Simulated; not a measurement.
# AgGd, a composed functional: a self-consistent calculation at fixed positions

Program: an electronic-structure code (development build), plane waves with its own PAW datasets. The cell matches entry 1509360 of the Crystallography Open Database, at 0.983 times its volume per atom.

## Input

Lengths are in Å, energies in eV and positions fractional. Keys for the starting density, mixing and convergence are left out.

```yaml
crystal:
  lattice:
    - [3.61966575, 0.0, 0.0]
    - [0.0, 3.61966575, 0.0]
    - [0.0, 0.0, 3.61966575]
  atoms:
    - { symbol: Ag, position: [0.0, 0.0, 0.0] }
    - { symbol: Gd, position: [0.5, 0.5, 0.5] }
kpoints:
  mp_grid: { grid: [5, 5, 5], shift: [0.5, 0.5, 0.5] }
magnetization:
  spin_polarized: false
scf:
  occupations: { method: fermi_dirac }
  lower_state_search: standard
hamiltonian:
  pseudopotentials: { kind: paw }
  xc: { exchange: r2scan, correlation: pbe }
basis:
  ecutwfc: 500
```

## Result

- Free energy: -16941.1774 eV per cell, -8470.5887 eV per atom (its zero depends on the PAW datasets)
- Energy extrapolated to zero smearing: -16941.1203 eV per cell
- Valence electrons: 37
- k-points at the start of the run: 63 (the crystal's symmetry wasn't imposed)
- Spin: not polarised

Electrons near each atom are the smooth valence density's integral over a sphere (radii in Å: Ag 1.40, Gd 1.40). The spheres may overlap, only waves up to 11 Å⁻¹ are summed, and the values aren't ionic charges.

| Atom | Electrons |
|---|---|
| Ag 1 | 18.16 |
| Gd 2 | 15.88 |

Long-wave Fourier components of the smooth valence density, as its integral over the cell times exp(-iG·r), in electrons:

| h k l | d, Å | Re | Im |
|---|---|---|---|
| 0 0 1 | 3.620 | 2.15 | 0.00 |
| 0 1 0 | 3.620 | 2.15 | 0.00 |
| 1 0 0 | 3.620 | 2.15 | 0.00 |
| 0 1 1 | 2.559 | 20.2 | 0.00 |
| 0 1 -1 | 2.559 | 20.2 | 0.00 |
| 1 0 1 | 2.559 | 20.2 | 0.00 |
| 1 0 -1 | 2.559 | 20.2 | 0.00 |
| 1 1 0 | 2.559 | 20.2 | 0.00 |
| 1 -1 0 | 2.559 | 20.2 | 0.00 |
| 1 1 1 | 2.090 | 1.58 | 0.00 |
| 1 1 -1 | 2.090 | 1.58 | 0.00 |
| 1 -1 1 | 2.090 | 1.58 | 0.00 |
| 1 -1 -1 | 2.090 | 1.58 | 0.00 |
| 0 0 2 | 1.810 | 12.8 | 0.00 |

This state isn't known to be the ground state.
